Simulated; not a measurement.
# NaBr3, HSE06: a self-consistent calculation at fixed positions

Program: an electronic-structure code (development build), plane waves with its own PAW datasets. The system is an isolated atom, molecule or cluster in a periodic box.

## Input

Lengths are in Å, energies in eV and positions fractional. Keys for the starting density, mixing and convergence are left out.

```yaml
crystal:
  lattice:
    - [16.479497, 0.0, 0.0]
    - [0.0, 16.479497, 0.0]
    - [0.0, 0.0, 16.479497]
  atoms:
    - { symbol: Na, position: [0.5, 0.5, 0.5] }
    - { symbol: Br, position: [0.650526524, 0.5, 0.561838827] }
    - { symbol: Br, position: [0.424736738, 0.630359794, 0.561838827] }
    - { symbol: Br, position: [0.424736738, 0.369640206, 0.561838827] }
kpoints:
  mp_grid: { grid: [1, 1, 1], shift: [0, 0, 0] }
magnetization:
  spin_polarized: false
scf:
  occupations: { method: gaussian, width: 0.0824 }
hamiltonian:
  pseudopotentials: { kind: paw }
  xc: hse06
basis:
  ecutwfc: 420
```

## Result

- Free energy: -9840.4747 eV per cell, -2460.1187 eV per atom (its zero depends on the PAW datasets)
- Valence electrons: 30
- k-points at the start of the run: 1
- Spin: not polarised

Electrons near each atom are the smooth valence density's integral over a sphere (radii in Å: Na 1.40, Br 1.40). The spheres may overlap, only waves up to 11 Å⁻¹ are summed, and the values aren't ionic charges.

| Atom | Electrons |
|---|---|
| Na 1 | 8.31 |
| Br 2 | 5.85 |
| Br 3 | 5.85 |
| Br 4 | 5.85 |

Long-wave Fourier components of the smooth valence density, as its integral over the cell times exp(-iG·r), in electrons:

| h k l | d, Å | Re | Im |
|---|---|---|---|
| 0 0 1 | 16.480 | -27.7 | 7.91 |
| 0 1 0 | 16.480 | -24.9 | 0.00 |
| 1 0 0 | 16.480 | -24.9 | -0.70 |
| 0 1 1 | 11.653 | 23.1 | -6.07 |
| 0 1 -1 | 11.653 | 23.1 | 6.07 |
| 1 0 1 | 11.653 | 23.3 | -5.44 |
| 1 0 -1 | 11.653 | 22.8 | 6.70 |
| 1 1 0 | 11.653 | 20.5 | -1.28 |
| 1 -1 0 | 11.653 | 20.5 | -1.28 |
| 1 1 1 | 9.514 | -18.7 | 5.66 |
| 1 1 -1 | 9.514 | -19.6 | -3.35 |
| 1 -1 1 | 9.514 | -18.7 | 5.66 |
| 1 -1 -1 | 9.514 | -19.6 | -3.35 |
| 0 0 2 | 8.240 | 21.7 | -13.3 |

This state isn't known to be the ground state.
